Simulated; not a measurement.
# Cd6P4, r2SCAN50: a self-consistent calculation at fixed positions

Program: an electronic-structure code (development build), plane waves with its own PAW datasets. The cell is strained, with displaced atoms. It was generated, and needn't be a real material.

## Input

Lengths are in Å, energies in eV and positions fractional. Keys for the starting density, mixing and convergence are left out.

```yaml
crystal:
  lattice:
    - [5.864336, 0.06901, 0.035644]
    - [0.06901, 5.938754, 0.114331]
    - [0.035644, 0.114331, 6.440249]
  atoms:
    - { symbol: Cd, position: [0.986284, 0.547532, 0.501585] }
    - { symbol: Cd, position: [0.014845, 0.505108, 0.001123] }
    - { symbol: Cd, position: [0.57512, 0.946799, 0.466902] }
    - { symbol: Cd, position: [0.028302, 0.99528, 0.499316] }
    - { symbol: Cd, position: [0.5233, 0.001929, 0.982647] }
    - { symbol: Cd, position: [0.486659, 0.450761, 0.021744] }
    - { symbol: P, position: [0.264519, 0.231459, 0.326869] }
    - { symbol: P, position: [0.222231, 0.717975, 0.735873] }
    - { symbol: P, position: [0.805999, 0.785497, 0.254493] }
    - { symbol: P, position: [0.732782, 0.221947, 0.744215] }
kpoints:
  mp_grid: { grid: [2, 2, 2], shift: [0, 0, 0] }
magnetization:
  spin_polarized: false
scf:
  occupations: { method: methfessel_paxton, width: 0.0526 }
hamiltonian:
  pseudopotentials: { kind: paw }
  xc: r2scan50
basis:
  ecutwfc: 500
```

## Result

The hybrid ran on the mesh above. Its free energy and density were then corrected to a 3×3×3 mesh, by adding the change that an r2SCAN run showed between the two meshes.

- Free energy: -52636.5307 eV per cell, -5263.6531 eV per atom (its zero depends on the PAW datasets)
- Valence electrons: 140
- k-points at the start of the run: 8
- Spin: not polarised

Electrons near each atom are the smooth valence density's integral over a sphere (radii in Å: Cd 1.40, P 1.39). The spheres may overlap, only waves up to 11 Å⁻¹ are summed, and the values aren't ionic charges.

| Atom | Electrons |
|---|---|
| Cd 1 | 19.01 |
| Cd 2 | 18.74 |
| Cd 3 | 19.03 |
| Cd 4 | 19.14 |
| Cd 5 | 18.79 |
| Cd 6 | 18.68 |
| P 7 | 4.68 |
| P 8 | 4.73 |
| P 9 | 5.06 |
| P 10 | 4.61 |

Long-wave Fourier components of the smooth valence density, as its integral over the cell times exp(-iG·r), in electrons:

| h k l | d, Å | Re | Im |
|---|---|---|---|
| 0 0 1 | 6.437 | -2.48 | -3.71 |
| 0 1 0 | 5.935 | 1.92 | 6.32 |
| 1 0 0 | 5.863 | 3.07 | 5.62 |
| 0 1 1 | 4.445 | -30.4 | -14.5 |
| 1 0 1 | 4.358 | -32.3 | -1.93 |
| 1 0 -1 | 4.311 | -34.5 | -7.46 |
| 0 1 -1 | 4.285 | -31.5 | -13.2 |
| 1 1 0 | 4.220 | -32.2 | 17.6 |
| 1 -1 0 | 4.123 | -26.1 | 0.98 |
| 1 1 1 | 3.585 | -0.05 | 15.5 |
| 1 -1 -1 | 3.501 | -7.32 | 9.04 |
| 1 1 -1 | 3.475 | -1.06 | -1.64 |
| 1 -1 1 | 3.444 | -6.05 | -12.7 |
| 0 0 2 | 3.218 | 74.7 | 6.05 |

This state isn't known to be the ground state.
